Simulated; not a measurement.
# Pb2Pd2O4, PBE0: a self-consistent calculation at fixed positions

Program: an electronic-structure code (development build), plane waves with its own PAW datasets. The cell matches entry 2002191 of the Crystallography Open Database, at 1.034 times its volume per atom.

## Input

Lengths are in Å, energies in eV and positions fractional. Keys for the starting density, mixing and convergence are left out.

```yaml
crystal:
  lattice:
    - [0.0, 0.0, 4.711805]
    - [4.782583, -2.761866, 2.355902]
    - [4.782583, 2.761866, -2.355902]
  atoms:
    - { symbol: Pb, position: [0.0247, 0.75, 0.25] }
    - { symbol: Pb, position: [0.9753, 0.25, 0.75] }
    - { symbol: Pd, position: [0.5, 0.0, 0.5] }
    - { symbol: Pd, position: [0.5, 0.5, 0.0] }
    - { symbol: O, position: [0.0, 0.354, 0.354] }
    - { symbol: O, position: [0.5, 0.146, 0.146] }
    - { symbol: O, position: [0.0, 0.646, 0.646] }
    - { symbol: O, position: [0.5, 0.854, 0.854] }
kpoints:
  mp_grid: { grid: [3, 2, 2], shift: [0, 0, 0] }
magnetization:
  spin_polarized: false
scf:
  occupations: { method: gaussian, width: 0.0796 }
hamiltonian:
  pseudopotentials: { kind: paw }
  xc: pbe0
basis:
  ecutwfc: 420
```

## Result

The hybrid ran on the mesh above. Its free energy and density were then corrected to a 5×4×4 mesh, by adding the change that a PBE run showed between the two meshes.

- Free energy: -40028.8327 eV per cell, -5003.6041 eV per atom (its zero depends on the PAW datasets)
- Valence electrons: 88
- k-points at the start of the run: 6
- Spin: not polarised

Electrons near each atom are the smooth valence density's integral over a sphere (radii in Å: Pb 1.40, Pd 1.40, O 0.95). The spheres may overlap, only waves up to 11 Å⁻¹ are summed, and the values aren't ionic charges.

| Atom | Electrons |
|---|---|
| Pb 1 | 11.92 |
| Pb 2 | 11.92 |
| Pd 3 | 17.39 |
| Pd 4 | 17.39 |
| O 5 | 5.66 |
| O 6 | 5.66 |
| O 7 | 5.66 |
| O 8 | 5.66 |

Long-wave Fourier components of the smooth valence density, as the integral over the cell of the density times exp(-iG·r), in electrons:

| h k l | d, Å | Re | Im |
|---|---|---|---|
| 0 1 1 | 4.783 | -14.4 | 0.00 |
| 1 1 0 | 4.227 | -9.52 | 0.00 |
| 1 0 -1 | 4.227 | -9.52 | 0.00 |
| 1 0 0 | 3.585 | -8.80 | 0.00 |
| 1 1 -1 | 3.585 | 8.80 | 0.00 |
| 1 1 1 | 2.868 | 36.4 | 0.00 |
| 1 2 0 | 2.868 | -36.4 | 0.00 |
| 1 -1 -1 | 2.868 | 36.4 | 0.00 |
| 1 0 -2 | 2.868 | -36.4 | 0.00 |
| 0 1 -1 | 2.762 | -18.6 | 0.00 |
| 1 2 1 | 2.641 | 17.0 | 0.00 |
| 1 -1 -2 | 2.641 | 17.0 | 0.00 |
| 0 2 0 | 2.392 | 3.51 | 0.00 |
| 0 0 2 | 2.392 | 3.51 | 0.00 |

This state isn't known to be the ground state.
